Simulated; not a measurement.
# Mn2Ca2Ge2, LDA with spin-orbit coupling: a self-consistent calculation at fixed positions

Program: an electronic-structure code (development build), plane waves with its own PAW datasets. The cell matches entry 9008361 of the Crystallography Open Database, at 1.011 times its volume per atom.

## Input

Lengths are in Å, energies in eV and positions fractional. Keys for the starting density, mixing and convergence are left out.

```yaml
crystal:
  lattice:
    - [4.24531, 0.0, 0.0]
    - [0.0, 4.24531, 0.0]
    - [0.0, 0.0, 7.296313]
  atoms:
    - { symbol: Mn, position: [0.0, 0.0, 0.0] }
    - { symbol: Mn, position: [0.5, 0.5, 0.0] }
    - { symbol: Ca, position: [0.5, 0.0, 0.6616] }
    - { symbol: Ca, position: [0.0, 0.5, 0.3384] }
    - { symbol: Ge, position: [0.5, 0.0, 0.2197] }
    - { symbol: Ge, position: [0.0, 0.5, 0.7803] }
kpoints:
  mp_grid: { grid: [4, 4, 3], shift: [0.5, 0.5, 0.0] }
magnetization:
  noncollinear: true
  spin_orbit: true
scf:
  occupations: { method: fermi_dirac, width: 0.0114 }
hamiltonian:
  pseudopotentials: { kind: paw_fr }
  xc: lda
basis:
  ecutwfc: 420
```

## Result

- Free energy: -19659.5012 eV per cell, -3276.5835 eV per atom (its zero depends on the PAW datasets)
- Energy extrapolated to zero smearing: -19659.4961 eV per cell
- Valence electrons: 78
- k-points at the start of the run: 6
- Spin: spinor wavefunctions, with every site's spin moment under 0.01 μB

Electrons near each atom are the smooth valence density's integral over a sphere (radii in Å: Mn 1.40, Ca 1.40, Ge 1.40). The spheres may overlap, only waves up to 11 Å⁻¹ are summed, and the values aren't ionic charges.

| Atom | Electrons |
|---|---|
| Mn 1 | 14.28 |
| Mn 2 | 14.28 |
| Ca 3 | 8.47 |
| Ca 4 | 8.47 |
| Ge 5 | 12.99 |
| Ge 6 | 12.99 |

Long-wave Fourier components of the smooth valence density, as its integral over the cell times exp(-iG·r), in electrons:

| h k l | d, Å | Re | Im |
|---|---|---|---|
| 0 0 1 | 7.296 | 23.8 | 0.00 |
| 0 1 1 | 3.669 | 0.00 | -10.1 |
| 0 1 -1 | 3.669 | 0.00 | 10.1 |
| 1 0 1 | 3.669 | 0.00 | 10.1 |
| 1 0 -1 | 3.669 | 0.00 | -10.1 |
| 0 0 2 | 3.648 | -2.77 | 0.00 |
| 1 1 0 | 3.002 | -9.87 | 0.00 |
| 1 -1 0 | 3.002 | -9.87 | 0.00 |
| 1 1 1 | 2.776 | 21.8 | 0.00 |
| 1 1 -1 | 2.776 | 21.8 | 0.00 |
| 1 -1 1 | 2.776 | 21.8 | 0.00 |
| 1 -1 -1 | 2.776 | 21.8 | 0.00 |
| 0 1 2 | 2.767 | 0.00 | -16.1 |
| 0 1 -2 | 2.767 | 0.00 | 16.1 |

A later search on this cell and these settings reached a lower state, so the state above isn't the ground state.
